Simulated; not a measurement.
# In3Au3N2, a composed functional: a self-consistent calculation at fixed positions

Program: an electronic-structure code (development build), plane waves with its own PAW datasets. The cell is a known structure type with other elements put in, at an estimated volume. It was generated, and needn't be a real material.

## Input

Lengths are in Å, energies in eV and positions fractional. Keys for the starting density, mixing and convergence are left out.

```yaml
crystal:
  lattice:
    - [2.72308, 4.716512, 0.0]
    - [-2.72308, 4.716512, 0.0]
    - [-2.72308, 1.572168, 6.111398]
  atoms:
    - { symbol: In, position: [0.5, 0.0, 0.5] }
    - { symbol: In, position: [0.0813, 0.8374, 0.2439] }
    - { symbol: In, position: [0.9187, 0.1626, 0.7561] }
    - { symbol: Au, position: [0.5, 0.5, 0.0] }
    - { symbol: Au, position: [0.0, 0.5, 0.0] }
    - { symbol: Au, position: [0.5, 0.0, 0.0] }
    - { symbol: "N", position: [0.2471, 0.5058, 0.7413] }
    - { symbol: "N", position: [0.7529, 0.4942, 0.2587] }
kpoints:
  mp_grid: { grid: [2, 3, 2], shift: [0, 0, 0] }
magnetization:
  spin_polarized: false
scf:
  occupations: { method: fermi_dirac }
hamiltonian:
  pseudopotentials: { kind: paw }
  xc:
    exchange: hjs_pbesol
    correlation: pbesol
    exx: { coeff: 0.336, omega: 0.159 }
basis:
  ecutwfc: 420
```

## Result

The hybrid ran on the mesh above. Its free energy and density were then corrected to a 4×4×3 mesh, by adding the change that a PBEsol run showed between the two meshes.

- Free energy: -56605.2312 eV per cell, -7075.6539 eV per atom (its zero depends on the PAW datasets)
- Valence electrons: 106
- k-points at the start of the run: 8
- Spin: not polarised

Electrons near each atom are the smooth valence density's integral over a sphere (radii in Å: In 1.40, Au 1.40, N 1.02). The spheres may overlap, only waves up to 11 Å⁻¹ are summed, and the values aren't ionic charges.

| Atom | Electrons |
|---|---|
| In 1 | 11.22 |
| In 2 | 11.30 |
| In 3 | 11.30 |
| Au 4 | 18.05 |
| Au 5 | 18.05 |
| Au 6 | 18.05 |
| N 7 | 4.54 |
| N 8 | 4.54 |

Long-wave Fourier components of the smooth valence density, as its integral over the cell times exp(-iG·r), in electrons:

| h k l | d, Å | Re | Im |
|---|---|---|---|
| 0 0 1 | 6.111 | 39.4 | 0.00 |
| 1 0 0 | 4.568 | -7.67 | 0.00 |
| 0 1 1 | 4.568 | -7.66 | 0.00 |
| 1 1 0 | 4.568 | -7.65 | 0.00 |
| 1 0 -1 | 4.194 | -3.54 | 0.00 |
| 0 1 0 | 4.194 | -3.54 | 0.00 |
| 1 1 1 | 4.194 | -3.52 | 0.00 |
| 1 0 1 | 3.287 | -4.70 | 0.00 |
| 0 1 2 | 3.287 | -4.72 | 0.00 |
| 1 1 -1 | 3.287 | -4.69 | 0.00 |
| 0 0 2 | 3.056 | 21.3 | 0.00 |
| 0 1 -1 | 2.895 | -29.9 | 0.00 |
| 1 0 -2 | 2.895 | -29.9 | 0.00 |
| 1 1 2 | 2.895 | -29.9 | 0.00 |

This state isn't known to be the ground state.
